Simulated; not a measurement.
# Ba4Be2, a composed functional: a self-consistent calculation at fixed positions

Program: an electronic-structure code (development build), plane waves with its own PAW datasets. The cell is a known structure type with other elements put in, at an estimated volume. It was generated, and needn't be a real material.

## Input

Lengths are in Å, energies in eV and positions fractional. Keys for the starting density, mixing and convergence are left out.

```yaml
crystal:
  lattice:
    - [0.0, 0.0, 5.918206]
    - [5.945966, 0.0, 0.0]
    - [2.972983, 5.554657, -2.959103]
  atoms:
    - { symbol: Ba, position: [0.11501, 0.09919, 0.23002] }
    - { symbol: Ba, position: [0.88499, 0.90081, 0.76998] }
    - { symbol: Ba, position: [0.38499, 0.32921, 0.76998] }
    - { symbol: Ba, position: [0.61501, 0.67079, 0.23002] }
    - { symbol: Be, position: [0.25, 0.0, 0.0] }
    - { symbol: Be, position: [0.75, 0.0, 0.0] }
kpoints:
  mp_grid: { grid: [4, 4, 3], shift: [0.5, 0.5, 0.0] }
magnetization:
  spin_polarized: false
scf:
  occupations: { method: fermi_dirac }
  lower_state_search: "off"
hamiltonian:
  pseudopotentials: { kind: paw }
  xc:
    exchange: { pbe: { weight: 1.0, kappa: 0.646, mu: 0.2349 } }
    correlation: lyp
basis:
  ecutwfc: 420
```

## Result

- Free energy: -23990.5836 eV per cell, -3998.4306 eV per atom (its zero depends on the PAW datasets)
- Energy extrapolated to zero smearing: -23990.4726 eV per cell
- Valence electrons: 44
- k-points at the start of the run: 24
- Spin: not polarised

Electrons near each atom are the smooth valence density's integral over a sphere (radii in Å: Ba 1.40, Be 1.31). The spheres may overlap, only waves up to 11 Å⁻¹ are summed, and the values aren't ionic charges.

| Atom | Electrons |
|---|---|
| Ba 1 | 7.63 |
| Ba 2 | 7.63 |
| Ba 3 | 7.63 |
| Ba 4 | 7.63 |
| Be 5 | 2.64 |
| Be 6 | 2.64 |

Long-wave Fourier components of the smooth valence density, as its integral over the cell times exp(-iG·r), in electrons:

| h k l | d, Å | Re | Im |
|---|---|---|---|
| 0 0 1 | 5.555 | 6.71 | 0.00 |
| 0 1 0 | 5.242 | 7.74 | 0.00 |
| 0 1 1 | 5.242 | 7.74 | 0.00 |
| 1 1 1 | 3.347 | -15.8 | 0.00 |
| 1 1 -1 | 3.347 | 15.8 | 0.00 |
| 1 -1 0 | 3.347 | 15.8 | 0.00 |
| 1 -1 -2 | 3.347 | -15.8 | 0.00 |
| 0 1 2 | 3.143 | 0.05 | 0.00 |
| 0 1 -1 | 3.143 | 0.05 | 0.00 |
| 0 2 1 | 2.973 | -11.1 | 0.00 |
| 2 0 -1 | 2.959 | 12.0 | 0.00 |
| 0 0 2 | 2.777 | -10.6 | 0.00 |
| 0 2 0 | 2.621 | -0.08 | 0.00 |
| 0 2 2 | 2.621 | -0.09 | 0.00 |

This state isn't known to be the ground state.
